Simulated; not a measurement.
# KSe2Yb, a composed functional: a self-consistent calculation at fixed positions

Program: an electronic-structure code (development build), plane waves with its own PAW datasets. The cell is a crystal's, with a point defect. It was generated, and needn't be a real material.

## Input

Lengths are in Å, energies in eV and positions fractional. Keys for the starting density, mixing and convergence are left out.

```yaml
crystal:
  lattice:
    - [2.139686, 3.443532, -0.098832]
    - [-1.865057, 3.284975, -0.028423]
    - [-2.086178, 0.906924, 7.708623]
  atoms:
    - { symbol: K, position: [0.504801, 0.001147, 0.496584], spin: 0.0 }
    - { symbol: Se, position: [0.998204, 0.991017, 0.999168], spin: 0.0 }
    - { symbol: Yb, position: [0.274546, 0.466178, 0.797241], spin: 1.0 }
    - { symbol: Se, position: [0.736685, 0.530883, 0.201114], spin: 0.0 }
kpoints:
  mp_grid: { grid: [3, 3, 1], shift: [0, 0, 0] }
magnetization:
  spin_polarized: true
scf:
  occupations: { method: fermi_dirac }
hamiltonian:
  pseudopotentials: { kind: paw }
  xc: { preset: r2scan0, exx: 0.109 }
basis:
  ecutwfc: 500
```

## Result

The hybrid ran on the mesh above. Its free energy and density were then corrected to a 5×6×3 mesh, by adding the change that an r2SCAN run showed between the two meshes.

- Free energy: -26301.2090 eV per cell, -6575.3022 eV per atom (its zero depends on the PAW datasets)
- Valence electrons: 65
- k-points at the start of the run: 5
- Spin: collinear
- Total spin moment of the cell: about 0.9 μB

Electrons near each atom are the smooth valence density's integral over a sphere (radii in Å: K 1.40, Se 1.40, Yb 1.40). The spheres may overlap, only waves up to 11 Å⁻¹ are summed, and the values aren't ionic charges. The spin moments are the program's own, from other spheres that don't overlap.

| Atom | Electrons | Spin moment, μB |
|---|---|---|
| K 1 | 7.94 | -0.01 |
| Se 2 | 15.13 | 0.29 |
| Yb 3 | 22.20 | 0.07 |
| Se 4 | 14.92 | 0.63 |

Long-wave Fourier components of the smooth valence density, as the integral over the cell of the density times exp(-iG·r), in electrons:

| h k l | d, Å | Re | Im |
|---|---|---|---|
| 0 0 1 | 7.688 | 18.1 | 6.84 |
| 0 0 2 | 3.844 | -7.33 | 3.95 |
| 1 0 0 | 3.492 | 2.61 | -5.39 |
| 1 0 -1 | 3.446 | -11.6 | -0.28 |
| 1 1 0 | 3.336 | 3.87 | 6.82 |
| 0 1 1 | 3.288 | 3.36 | -5.06 |
| 1 1 1 | 3.192 | -11.1 | 2.74 |
| 0 1 0 | 3.180 | -11.2 | -1.02 |
| 1 0 1 | 2.966 | 40.5 | -2.86 |
| 1 1 -1 | 2.944 | 40.8 | 1.67 |
| 0 1 2 | 2.888 | 40.2 | -0.71 |
| 1 0 -2 | 2.883 | -6.43 | 5.74 |
| 0 1 -1 | 2.681 | -6.80 | 5.22 |
| 1 1 2 | 2.670 | -7.19 | -3.64 |

This state isn't known to be the ground state. The atoms' spin moments are those before the correction to the finer mesh.
